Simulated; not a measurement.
# Cs2PbCl6, r2SCAN: a self-consistent calculation at fixed positions

Program: an electronic-structure code (development build), plane waves with its own PAW datasets. The cell is a known structure type with other elements put in, at an estimated volume, with no exact symmetry. It was generated, and needn't be a real material.

## Input

Lengths are in Å, energies in eV and positions fractional. Keys for the starting density, mixing and convergence are left out.

```yaml
crystal:
  lattice:
    - [0.07463672, 5.33783727, 5.21081653]
    - [5.18242961, 0.117101, 5.16835224]
    - [5.21962294, 5.33256632, 0.07990668]
  atoms:
    - { symbol: Cs, position: [0.245062, 0.255251, 0.252073] }
    - { symbol: Cs, position: [0.725115, 0.756012, 0.757493] }
    - { symbol: Pb, position: [0.000433, 0.981765, 0.011795] }
    - { symbol: Cl, position: [0.759687, 0.236898, 0.268378] }
    - { symbol: Cl, position: [0.248387, 0.733867, 0.245225] }
    - { symbol: Cl, position: [0.242416, 0.772854, 0.770677] }
    - { symbol: Cl, position: [0.770067, 0.241079, 0.74323] }
    - { symbol: Cl, position: [0.256092, 0.222813, 0.750171] }
    - { symbol: Cl, position: [0.739974, 0.734335, 0.275516] }
kpoints:
  mp_grid: { grid: [3, 3, 3], shift: [0.5, 0.5, 0.5] }
magnetization:
  spin_polarized: false
scf:
  occupations: { method: fermi_dirac, width: 0.0404 }
  lower_state_search: "off"
hamiltonian:
  pseudopotentials: { kind: paw }
  xc: r2scan
basis:
  ecutwfc: 500
```

## Result

- Free energy: -29807.8231 eV per cell, -3311.9803 eV per atom (its zero depends on the PAW datasets)
- Energy extrapolated to zero smearing: -29807.8231 eV per cell
- Valence electrons: 74
- k-points at the start of the run: 14
- Spin: not polarised

Electrons near each atom are the smooth valence density's integral over a sphere (radii in Å: Cs 1.40, Pb 1.40, Cl 1.28). The spheres may overlap, only waves up to 11 Å⁻¹ are summed, and the values aren't ionic charges.

| Atom | Electrons |
|---|---|
| Cs 1 | 6.68 |
| Cs 2 | 6.68 |
| Pb 3 | 11.96 |
| Cl 4 | 6.16 |
| Cl 5 | 6.21 |
| Cl 6 | 6.28 |
| Cl 7 | 6.18 |
| Cl 8 | 6.21 |
| Cl 9 | 6.17 |

Long-wave Fourier components of the smooth valence density, as the integral over the cell of the density times exp(-iG·r), in electrons:

| h k l | d, Å | Re | Im |
|---|---|---|---|
| 1 1 1 | 6.103 | 14.6 | 0.37 |
| 1 0 0 | 5.988 | 11.5 | -0.15 |
| 0 0 1 | 5.980 | 10.7 | -0.79 |
| 0 1 0 | 5.925 | 12.8 | 1.23 |
| 1 0 1 | 5.275 | 9.95 | -3.59 |
| 0 1 1 | 5.163 | 10.2 | 4.80 |
| 1 1 0 | 5.149 | 10.0 | -1.31 |
| 1 1 2 | 3.729 | 8.66 | 1.21 |
| 2 1 1 | 3.728 | 8.18 | -0.84 |
| 1 2 1 | 3.658 | 8.47 | 2.35 |
| 1 -1 0 | 3.651 | 8.12 | -0.03 |
| 0 1 -1 | 3.642 | 8.01 | 0.14 |
| 1 0 -1 | 3.633 | 8.05 | -1.02 |
| 2 1 2 | 3.209 | 6.99 | -0.49 |

This state isn't known to be the ground state.
